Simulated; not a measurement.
# AlH2, PBE: a self-consistent calculation at fixed positions

Program: an electronic-structure code (development build), plane waves with its own PAW datasets. The system is an isolated atom, molecule or cluster in a periodic box.

## Input

Lengths are in Å, energies in eV and positions fractional. Keys for the starting density, mixing and convergence are left out.

```yaml
crystal:
  lattice:
    - [11.262225, 0.0, 0.0]
    - [0.0, 10.412546, 0.0]
    - [0.0, 0.0, 10.66157]
  atoms:
    - { symbol: Al, position: [0.509094003, 0.463334286, 0.444446537], spin: 1.0 }
    - { symbol: H, position: [0.406587075, 0.561598539, 0.461232416], spin: 0.0 }
    - { symbol: H, position: [0.593412925, 0.438401461, 0.555553463], spin: 0.0 }
kpoints:
  mp_grid: { grid: [1, 1, 1], shift: [0.0, 0.0, 0.0] }
magnetization:
  spin_polarized: true
scf:
  occupations: { method: fermi_dirac }
hamiltonian:
  pseudopotentials: { kind: paw }
  xc: pbe
basis:
  ecutwfc: 420
```

## Result

- Free energy: -566.4598 eV per cell, -188.8199 eV per atom (its zero depends on the PAW datasets)
- Energy extrapolated to zero smearing: -566.4594 eV per cell
- Valence electrons: 5
- k-points at the start of the run: 1
- Spin: collinear
- Total spin moment of the cell: about 1.0 μB

Electrons near each atom are the smooth valence density's integral over a sphere (radii in Å: Al 1.40, H 0.66). The spheres may overlap, only waves up to 11 Å⁻¹ are summed, and the values aren't ionic charges. The spin moments are the program's own, from other spheres that don't overlap.

| Atom | Electrons | Spin moment, μB |
|---|---|---|
| Al 1 | 2.11 | 0.03 |
| H 2 | 0.69 | 0.04 |
| H 3 | 0.70 | 0.04 |

Long-wave Fourier components of the smooth valence density, as its integral over the cell times exp(-iG·r), in electrons:

| h k l | d, Å | Re | Im |
|---|---|---|---|
| 1 0 0 | 11.262 | -4.25 | 0.15 |
| 0 0 1 | 10.662 | -4.27 | -0.75 |
| 0 1 0 | 10.412 | -4.34 | -0.58 |
| 1 0 1 | 7.742 | 3.29 | 0.58 |
| 1 0 -1 | 7.742 | 3.95 | -0.78 |
| 1 1 0 | 7.646 | 4.24 | 0.40 |
| 1 -1 0 | 7.646 | 3.13 | -0.62 |
| 0 1 1 | 7.449 | 3.73 | 1.04 |
| 0 1 -1 | 7.449 | 3.73 | -0.19 |
| 1 1 1 | 6.213 | -3.34 | -0.86 |
| 1 1 -1 | 6.213 | -3.98 | 0.26 |
| 1 -1 1 | 6.213 | -2.38 | -0.10 |
| 1 -1 -1 | 6.213 | -2.93 | 1.00 |
| 2 0 0 | 5.631 | 2.47 | -0.21 |

This state isn't known to be the ground state.
